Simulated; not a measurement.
# La2Ge4Si2Li, r2SCAN: a self-consistent calculation at fixed positions

Program: an electronic-structure code (development build), plane waves with its own PAW datasets. The cell is strained, with displaced atoms. It was generated, and needn't be a real material.

## Input

Lengths are in Å, energies in eV and positions fractional. Keys for the starting density, mixing and convergence are left out.

```yaml
crystal:
  lattice:
    - [4.024785, 0.016739, -0.036802]
    - [1.969865, -10.132, -0.030543]
    - [0.038792, -0.005038, -4.190424]
  atoms:
    - { symbol: La, position: [0.155541, 0.672649, 0.017805] }
    - { symbol: La, position: [0.844213, 0.320636, 0.008537] }
    - { symbol: Ge, position: [0.05651, 0.884411, 0.514365] }
    - { symbol: Ge, position: [0.014074, 0.109129, 0.543032] }
    - { symbol: Ge, position: [0.42469, 0.105224, 0.007079] }
    - { symbol: Ge, position: [0.515527, 0.865891, 0.943206] }
    - { symbol: Si, position: [0.333132, 0.427109, 0.495317] }
    - { symbol: Si, position: [0.70372, 0.565805, 0.507184] }
    - { symbol: Li, position: [0.00922, 0.024127, 0.048987] }
kpoints:
  mp_grid: { grid: [5, 2, 4], shift: [0.5, 0.5, 0.0] }
magnetization:
  spin_polarized: false
scf:
  occupations: { method: fermi_dirac }
  lower_state_search: "off"
hamiltonian:
  pseudopotentials: { kind: paw }
  xc: r2scan
basis:
  ecutwfc: 500
```

## Result

- Free energy: -31225.6903 eV per cell, -3469.5211 eV per atom (its zero depends on the PAW datasets)
- Energy extrapolated to zero smearing: -31225.6501 eV per cell
- Valence electrons: 89
- k-points at the start of the run: 20
- Spin: not polarised

Electrons near each atom are the smooth valence density's integral over a sphere (radii in Å: La 1.40, Ge 1.40, Si 1.40, Li 1.40). The spheres may overlap, only waves up to 11 Å⁻¹ are summed, and the values aren't ionic charges.

| Atom | Electrons |
|---|---|
| La 1 | 8.38 |
| La 2 | 8.33 |
| Ge 3 | 13.16 |
| Ge 4 | 13.24 |
| Ge 5 | 13.25 |
| Ge 6 | 13.15 |
| Si 7 | 3.44 |
| Si 8 | 3.44 |
| Li 9 | 4.13 |

Long-wave Fourier components of the smooth valence density, as its integral over the cell times exp(-iG·r), in electrons:

| h k l | d, Å | Re | Im |
|---|---|---|---|
| 0 1 0 | 10.140 | 27.4 | 1.43 |
| 0 2 0 | 5.070 | 2.07 | -0.54 |
| 0 0 1 | 4.190 | 10.3 | 5.77 |
| 1 0 0 | 3.954 | 7.74 | -8.74 |
| 1 1 0 | 3.941 | 7.07 | -9.49 |
| 0 1 1 | 3.876 | -2.30 | 4.94 |
| 0 1 -1 | 3.869 | 1.34 | -4.90 |
| 1 -1 0 | 3.471 | -2.42 | -4.35 |
| 1 2 0 | 3.445 | -7.27 | -4.97 |
| 0 3 0 | 3.380 | -12.9 | -4.58 |
| 0 2 1 | 3.234 | -9.50 | -1.74 |
| 0 2 -1 | 3.226 | -4.41 | -1.71 |
| 1 0 1 | 2.901 | -28.9 | -0.09 |
| 1 1 1 | 2.897 | -21.9 | -1.89 |

This state isn't known to be the ground state.
